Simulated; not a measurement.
# GaMn3C, PBE with spin-orbit coupling: a self-consistent calculation at fixed positions

Program: an electronic-structure code (development build), plane waves with its own PAW datasets. The cell is strained, with displaced atoms. It was generated, and needn't be a real material.

## Input

Lengths are in Å, energies in eV and positions fractional. Keys for the starting density, mixing and convergence are left out.

```yaml
crystal:
  lattice:
    - [3.852551, -0.045223, -0.009366]
    - [-0.045223, 4.010625, -0.042313]
    - [-0.009366, -0.042313, 3.989834]
  atoms:
    - { symbol: Ga, position: [0.980953, 0.004333, 0.994545] }
    - { symbol: Mn, position: [0.010833, 0.511725, 0.508165], spin: 4.5, spin_axis: [0.62909, -0.77172, 0.09325] }
    - { symbol: Mn, position: [0.518964, 0.960192, 0.497943], spin: 4.5, spin_axis: [0.62909, -0.77172, 0.09325] }
    - { symbol: Mn, position: [0.506172, 0.523559, 0.984898], spin: 4.5, spin_axis: [0.62909, -0.77172, 0.09325] }
    - { symbol: C, position: [0.49874, 0.502057, 0.494381] }
kpoints:
  mp_grid: { grid: [5, 5, 5], shift: [0.0, 0.5, 0.0] }
magnetization:
  noncollinear: true
  spin_orbit: true
scf:
  occupations: { method: fermi_dirac }
hamiltonian:
  pseudopotentials: { kind: paw_fr }
  xc: pbe
basis:
  ecutwfc: 420
```

## Result

- Free energy: -15731.0986 eV per cell, -3146.2197 eV per atom (its zero depends on the PAW datasets)
- Energy extrapolated to zero smearing: -15731.0401 eV per cell
- Valence electrons: 62
- k-points at the start of the run: 125
- Spin: spinor wavefunctions
- Total spin moment of the cell: about (-1.8, -1.4, -1.3) μB

Electrons near each atom are the smooth valence density's integral over a sphere (radii in Å: Ga 1.40, Mn 1.40, C 1.06). The spheres may overlap, only waves up to 11 Å⁻¹ are summed, and the values aren't ionic charges. The spin moments are the program's own, under a smooth weight round each atom that overlaps its neighbours', so an atom can show some of a neighbour's spin and they needn't add up to the total.

| Atom | Electrons | Spin moment (x, y, z), μB |
|---|---|---|
| Ga 1 | 12.07 | 0.03, 0.02, 0.02 |
| Mn 2 | 14.99 | 0.33, -0.38, -1.96 |
| Mn 3 | 14.93 | -1.85, 1.01, -0.08 |
| Mn 4 | 14.85 | -0.27, -2.05, 0.77 |
| C 5 | 4.25 | -0.08, -0.05, -0.08 |

Long-wave Fourier components of the smooth valence density, as its integral over the cell times exp(-iG·r), in electrons:

| h k l | d, Å | Re | Im |
|---|---|---|---|
| 0 1 0 | 4.009 | -4.84 | 5.45 |
| 0 0 1 | 3.989 | -4.66 | 1.87 |
| 1 0 0 | 3.852 | -4.51 | 2.27 |
| 0 1 -1 | 2.858 | 1.57 | -0.84 |
| 1 -1 0 | 2.810 | 1.51 | 6.02 |
| 0 1 1 | 2.798 | 1.26 | -3.23 |
| 1 0 -1 | 2.778 | 0.94 | 0.88 |
| 1 0 1 | 2.764 | 0.89 | 1.01 |
| 1 1 0 | 2.746 | 0.93 | -0.95 |
| 1 -1 1 | 2.309 | 30.8 | -0.37 |
| 1 -1 -1 | 2.285 | 30.7 | -1.71 |
| 1 1 -1 | 2.281 | 30.9 | -1.60 |
| 1 1 1 | 2.243 | 30.6 | -0.24 |
| 0 2 0 | 2.005 | 29.3 | -0.09 |

This state isn't known to be the ground state.
